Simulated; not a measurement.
# C4H7Cl, PBE: a self-consistent calculation at fixed positions

Program: an electronic-structure code (development build), plane waves with its own PAW datasets. The system is an isolated atom, molecule or cluster in a periodic box.

## Input

Lengths are in Å, energies in eV and positions fractional. Keys for the starting density, mixing and convergence are left out.

```yaml
crystal:
  lattice:
    - [11.91711, 0.0, 0.0]
    - [0.0, 11.875072, 0.0]
    - [0.0, 0.0, 12.299071]
  atoms:
    - { symbol: C, position: [0.396130944, 0.408711415, 0.512435909] }
    - { symbol: C, position: [0.451247765, 0.501088315, 0.502488898] }
    - { symbol: C, position: [0.448432075, 0.585416984, 0.597788129] }
    - { symbol: C, position: [0.51682013, 0.525479309, 0.40112891] }
    - { symbol: H, position: [0.342110816, 0.383614089, 0.587944549] }
    - { symbol: H, position: [0.394937398, 0.343321917, 0.444595773] }
    - { symbol: H, position: [0.494780538, 0.656678083, 0.570097654] }
    - { symbol: H, position: [0.365904443, 0.611708737, 0.615731579] }
    - { symbol: H, position: [0.477690694, 0.547849469, 0.66851379] }
    - { symbol: H, position: [0.479461338, 0.490295966, 0.33148621] }
    - { symbol: H, position: [0.530748217, 0.613762615, 0.393133135] }
    - { symbol: Cl, position: [0.657889184, 0.458821838, 0.415108389] }
kpoints:
  mp_grid: { grid: [1, 1, 1], shift: [0.0, 0.0, 0.0] }
magnetization:
  spin_polarized: false
scf:
  occupations: { method: fermi_dirac }
  lower_state_search: "off"
hamiltonian:
  pseudopotentials: { kind: paw }
  xc: pbe
basis:
  ecutwfc: 420
```

## Result

- Free energy: -2195.1081 eV per cell, -182.9257 eV per atom (its zero depends on the PAW datasets)
- Energy extrapolated to zero smearing: -2195.1081 eV per cell
- Valence electrons: 30
- k-points at the start of the run: 1
- Spin: not polarised

Electrons near each atom are the smooth valence density's integral over a sphere (radii in Å: C 1.06, H 0.66, Cl 1.28). The spheres may overlap, only waves up to 11 Å⁻¹ are summed, and the values aren't ionic charges.

| Atom | Electrons |
|---|---|
| C 1 | 4.56 |
| C 2 | 4.75 |
| C 3 | 4.74 |
| C 4 | 4.52 |
| H 5 | 0.78 |
| H 6 | 0.81 |
| H 7 | 0.91 |
| H 8 | 0.92 |
| H 9 | 0.94 |
| H 10 | 0.93 |
| H 11 | 0.91 |
| Cl 12 | 6.25 |

Long-wave Fourier components of the smooth valence density, as its integral over the cell times exp(-iG·r), in electrons:

| h k l | d, Å | Re | Im |
|---|---|---|---|
| 0 0 1 | 12.299 | -24.9 | -2.45 |
| 1 0 0 | 11.917 | -23.6 | -0.80 |
| 0 1 0 | 11.875 | -25.9 | -0.43 |
| 1 0 1 | 8.559 | 24.2 | 2.38 |
| 1 0 -1 | 8.559 | 14.8 | -0.20 |
| 0 1 1 | 8.543 | 19.4 | 3.69 |
| 0 1 -1 | 8.543 | 23.5 | -1.80 |
| 1 1 0 | 8.412 | 20.5 | -0.95 |
| 1 -1 0 | 8.412 | 20.2 | 0.83 |
| 1 1 1 | 6.943 | -19.2 | -1.74 |
| 1 1 -1 | 6.943 | -14.0 | 1.65 |
| 1 -1 1 | 6.943 | -22.7 | -2.05 |
| 1 -1 -1 | 6.943 | -11.3 | 0.95 |
| 0 0 2 | 6.149 | 13.3 | 3.55 |

This state isn't known to be the ground state.
